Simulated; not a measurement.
# AgC4F6, r2SCAN: a self-consistent calculation at fixed positions

Program: an electronic-structure code (development build), plane waves with its own PAW datasets. The cell is a known structure type with other elements put in, then strained and with its atoms displaced. It was generated, and needn't be a real material.

## Input

Lengths are in Å, energies in eV and positions fractional. Keys for the starting density, mixing and convergence are left out.

```yaml
crystal:
  lattice:
    - [5.093792, 0.064293, -0.102712]
    - [-1.667436, 5.426251, 0.026146]
    - [-2.319842, -2.360506, 5.662427]
  atoms:
    - { symbol: Ag, position: [0.979339, 0.00244, 0.004545] }
    - { symbol: C, position: [0.18835, 0.142927, 0.795554] }
    - { symbol: C, position: [0.767067, 0.867507, 0.178118] }
    - { symbol: F, position: [0.409584, 0.019998, 0.759975] }
    - { symbol: F, position: [0.604458, 0.016568, 0.245516] }
    - { symbol: C, position: [0.180845, 0.3412, 0.740668] }
    - { symbol: C, position: [0.754326, 0.664611, 0.2557] }
    - { symbol: F, position: [0.32359, 0.442786, 0.605837] }
    - { symbol: F, position: [0.673694, 0.583013, 0.388738] }
    - { symbol: F, position: [0.023085, 0.445188, 0.782044] }
    - { symbol: F, position: [0.99663, 0.568534, 0.226564] }
kpoints:
  mp_grid: { grid: [4, 4, 3], shift: [0.5, 0.0, 0.0] }
magnetization:
  spin_polarized: false
scf:
  occupations: { method: fermi_dirac, width: 0.1131 }
  lower_state_search: "off"
hamiltonian:
  pseudopotentials: { kind: paw }
  xc: r2scan
basis:
  ecutwfc: 500
```

## Result

- Free energy: -13456.7536 eV per cell, -1223.3412 eV per atom (its zero depends on the PAW datasets)
- Energy extrapolated to zero smearing: -13456.6519 eV per cell
- Valence electrons: 77
- k-points at the start of the run: 24
- Spin: not polarised

Electrons near each atom are the smooth valence density's integral over a sphere (radii in Å: Ag 1.40, C 1.06, F 0.96). The spheres may overlap, only waves up to 11 Å⁻¹ are summed, and the values aren't ionic charges.

| Atom | Electrons |
|---|---|
| Ag 1 | 18.14 |
| C 2 | 4.37 |
| C 3 | 4.43 |
| F 4 | 6.68 |
| F 5 | 6.75 |
| C 6 | 5.82 |
| C 7 | 5.27 |
| F 8 | 6.74 |
| F 9 | 6.96 |
| F 10 | 7.03 |
| F 11 | 6.69 |

Long-wave Fourier components of the smooth valence density, as the integral over the cell of the density times exp(-iG·r), in electrons:

| h k l | d, Å | Re | Im |
|---|---|---|---|
| 0 0 1 | 5.611 | 11.5 | -0.47 |
| 0 1 0 | 5.028 | 6.66 | -0.38 |
| 0 1 -1 | 4.764 | 7.11 | 0.18 |
| 1 0 -1 | 4.639 | -4.25 | 1.55 |
| 1 0 0 | 4.304 | 14.5 | 1.95 |
| 1 -1 0 | 4.244 | 12.9 | 4.33 |
| 1 -1 -1 | 3.645 | 10.5 | 2.06 |
| 1 1 -1 | 3.215 | 4.76 | 2.67 |
| 0 1 1 | 3.185 | 35.2 | -1.25 |
| 1 -1 1 | 3.174 | 1.79 | 1.21 |
| 1 0 -2 | 3.124 | 14.3 | 2.18 |
| 0 1 -2 | 2.987 | 10.2 | 1.89 |
| 1 0 1 | 2.829 | 37.4 | 2.60 |
| 1 1 -2 | 2.822 | 20.8 | 2.40 |

This state isn't known to be the ground state.
